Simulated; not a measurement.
# FeKS2O14CdMgC2, r2SCAN +U: a self-consistent calculation at fixed positions

Program: an electronic-structure code (development build), plane waves with its own PAW datasets. The cell is a stack of two films. It was generated, and needn't be a real material.

## Input

Lengths are in Å, energies in eV and positions fractional. Keys for the starting density, mixing and convergence are left out.

```yaml
crystal:
  lattice:
    - [4.819776, 0.002784, 0.000393]
    - [2.231581, -4.256344, -0.000949]
    - [0.001162, 0.003778, 14.23978]
  atoms:
    - { symbol: Fe, position: [0.867341, 0.256353, 0.165661], spin: 4.0 }
    - { symbol: K, position: [0.889209, 0.308402, 0.446272], spin: 0.0 }
    - { symbol: S, position: [0.208303, 0.623628, 0.049519], spin: 0.0 }
    - { symbol: S, position: [0.496043, 0.927736, 0.274668], spin: 0.0 }
    - { symbol: O, position: [0.086576, 0.47783, 0.132343], spin: 0.0 }
    - { symbol: O, position: [0.627645, 0.051987, 0.20003], spin: 0.0 }
    - { symbol: O, position: [0.189464, 0.638749, 0.518866], spin: 0.0 }
    - { symbol: O, position: [0.57622, 0.975334, 0.373743], spin: 0.0 }
    - { symbol: O, position: [0.070452, 0.965352, 0.056469], spin: 0.0 }
    - { symbol: O, position: [0.152022, 0.046554, 0.263473], spin: 0.0 }
    - { symbol: O, position: [0.602005, 0.57638, 0.264518], spin: 0.0 }
    - { symbol: O, position: [0.529618, 0.520041, 0.066033], spin: 0.0 }
    - { symbol: Cd, position: [0.343288, 0.044113, 0.834384], spin: 0.0 }
    - { symbol: Mg, position: [0.011205, 0.713486, 0.648721], spin: 0.0 }
    - { symbol: C, position: [0.68092, 0.36523, 0.73626], spin: 0.0 }
    - { symbol: C, position: [0.000564, 0.718531, 0.922865], spin: 0.0 }
    - { symbol: O, position: [0.149706, 0.862464, 0.772995], spin: 0.0 }
    - { symbol: O, position: [0.159306, 0.416247, 0.766762], spin: 0.0 }
    - { symbol: O, position: [0.707246, 0.859522, 0.77087], spin: 0.0 }
    - { symbol: O, position: [0.511249, 0.217284, 0.889991], spin: 0.0 }
    - { symbol: O, position: [0.534524, 0.681973, 0.887033], spin: 0.0 }
    - { symbol: O, position: [0.95832, 0.247238, 0.879396], spin: 0.0 }
kpoints:
  mp_grid: { grid: [4, 4, 2], shift: [0.0, 0.0, 0.5] }
magnetization:
  spin_polarized: true
scf:
  occupations: { method: fermi_dirac, width: 0.1406 }
hamiltonian:
  pseudopotentials: { kind: paw }
  xc: r2scan
  hubbard:
    projectors: all-electron-ortho-atomic
    sites: [{ species: Fe, l: d, u_eff: 6.66 }]
basis:
  ecutwfc: 500
```

## Result

- Free energy: -26451.2956 eV per cell, -1202.3316 eV per atom (its zero depends on the PAW datasets)
- Energy extrapolated to zero smearing: -26451.0908 eV per cell
- Valence electrons: 159
- k-points at the start of the run: 16
- Spin: collinear
- Total spin moment of the cell: about 7.0 μB

Electrons near each atom are the smooth valence density's integral over a sphere (radii in Å: Fe 1.40, K 1.40, S 1.32, O 0.95, Cd 1.40, Mg 1.40, C 1.06). The spheres may overlap, only waves up to 11 Å⁻¹ are summed, and the values aren't ionic charges. The spin moments are the program's own, from other spheres that don't overlap.

| Atom | Electrons | Spin moment, μB |
|---|---|---|
| Fe 1 | 15.92 | 4.05 |
| K 2 | 7.80 | 0.00 |
| S 3 | 8.84 | 0.01 |
| S 4 | 9.59 | 0.01 |
| O 5 | 5.86 | 0.07 |
| O 6 | 6.01 | 0.05 |
| O 7 | 5.43 | 0.56 |
| O 8 | 5.87 | 0.02 |
| O 9 | 6.02 | 0.04 |
| O 10 | 6.03 | 0.07 |
| O 11 | 5.95 | 0.06 |
| O 12 | 6.07 | 0.04 |
| Cd 13 | 22.44 | 0.02 |
| Mg 14 | 9.16 | -0.01 |
| C 15 | 2.83 | -0.78 |
| C 16 | 2.98 | -0.24 |
| O 17 | 5.64 | 0.52 |
| O 18 | 5.57 | 0.46 |
| O 19 | 5.61 | 0.36 |
| O 20 | 5.80 | 0.27 |
| O 21 | 5.60 | 0.36 |
| O 22 | 5.53 | 0.53 |

Eigenvalues of the Hubbard occupation matrices (spin up; spin down):

- Fe 1 3d: 0.99 0.99 0.99 0.99 0.99; 0.05 0.07 0.08 0.19 0.21

Long-wave Fourier components of the smooth valence density, as its integral over the cell times exp(-iG·r), in electrons:

| h k l | d, Å | Re | Im |
|---|---|---|---|
| 0 0 1 | 14.240 | 32.8 | 6.11 |
| 0 0 2 | 7.120 | -31.7 | 11.2 |
| 0 0 3 | 4.747 | -37.9 | -5.65 |
| 1 0 0 | 4.270 | 7.60 | -5.85 |
| 0 1 0 | 4.258 | 11.6 | -5.61 |
| 1 1 0 | 4.117 | 0.85 | -13.7 |
| 1 0 1 | 4.090 | 15.6 | -5.83 |
| 1 0 -1 | 4.090 | -27.5 | -5.15 |
| 0 1 -1 | 4.080 | 19.4 | -15.1 |
| 0 1 1 | 4.079 | -9.39 | -5.34 |
| 1 1 -1 | 3.956 | 18.3 | 5.12 |
| 1 1 1 | 3.955 | -7.28 | -26.5 |
| 1 0 2 | 3.663 | 15.2 | -31.6 |
| 1 0 -2 | 3.661 | -0.80 | 24.7 |

A later search on this cell and these settings reached a state 4.6 meV per atom lower, so the state above isn't the ground state.
